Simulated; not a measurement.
# SmH3Co, PBE: a self-consistent calculation at fixed positions

Program: an electronic-structure code (development build), plane waves with its own PAW datasets. The cell is a known structure type with other elements put in, at an estimated volume. It was generated, and needn't be a real material.

## Input

Lengths are in Å, energies in eV and positions fractional. Keys for the starting density, mixing and convergence are left out.

```yaml
crystal:
  lattice:
    - [3.648488, 0.0, 0.0]
    - [0.0, 3.648488, 0.0]
    - [0.0, 0.0, 3.648488]
  atoms:
    - { symbol: Sm, position: [0.0, 0.0, 0.0] }
    - { symbol: H, position: [0.5, 0.5, 0.0] }
    - { symbol: H, position: [0.0, 0.5, 0.5] }
    - { symbol: H, position: [0.5, 0.0, 0.5] }
    - { symbol: Co, position: [0.5, 0.5, 0.5] }
kpoints:
  mp_grid: { grid: [5, 5, 5], shift: [0.0, 0.0, 0.0] }
magnetization:
  spin_polarized: false
scf:
  occupations: { method: fermi_dirac, width: 0.0607 }
  lower_state_search: "off"
hamiltonian:
  pseudopotentials: { kind: paw }
  xc: pbe
basis:
  ecutwfc: 420
```

## Result

- Free energy: -13415.7107 eV per cell, -2683.1421 eV per atom (its zero depends on the PAW datasets)
- Energy extrapolated to zero smearing: -13415.5751 eV per cell
- Valence electrons: 36
- k-points at the start of the run: 10
- Spin: not polarised

Electrons near each atom are the smooth valence density's integral over a sphere (radii in Å: Sm 1.40, H 0.66, Co 1.39). The spheres may overlap, only waves up to 11 Å⁻¹ are summed, and the values aren't ionic charges.

| Atom | Electrons |
|---|---|
| Sm 1 | 13.81 |
| H 2 | 0.66 |
| H 3 | 0.66 |
| H 4 | 0.66 |
| Co 5 | 16.77 |

Long-wave Fourier components of the smooth valence density, as its integral over the cell times exp(-iG·r), in electrons:

| h k l | d, Å | Re | Im |
|---|---|---|---|
| 0 0 1 | 3.648 | -4.32 | 0.00 |
| 0 1 0 | 3.648 | -4.32 | 0.00 |
| 1 0 0 | 3.648 | -4.32 | 0.00 |
| 0 1 1 | 2.580 | 18.4 | 0.00 |
| 0 1 -1 | 2.580 | 18.4 | 0.00 |
| 1 0 1 | 2.580 | 18.4 | 0.00 |
| 1 0 -1 | 2.580 | 18.4 | 0.00 |
| 1 1 0 | 2.580 | 18.4 | 0.00 |
| 1 -1 0 | 2.580 | 18.4 | 0.00 |
| 1 1 1 | 2.107 | -2.97 | 0.00 |
| 1 1 -1 | 2.107 | -2.97 | 0.00 |
| 1 -1 1 | 2.107 | -2.97 | 0.00 |
| 1 -1 -1 | 2.107 | -2.97 | 0.00 |
| 0 0 2 | 1.824 | 14.1 | 0.00 |

This state isn't known to be the ground state.
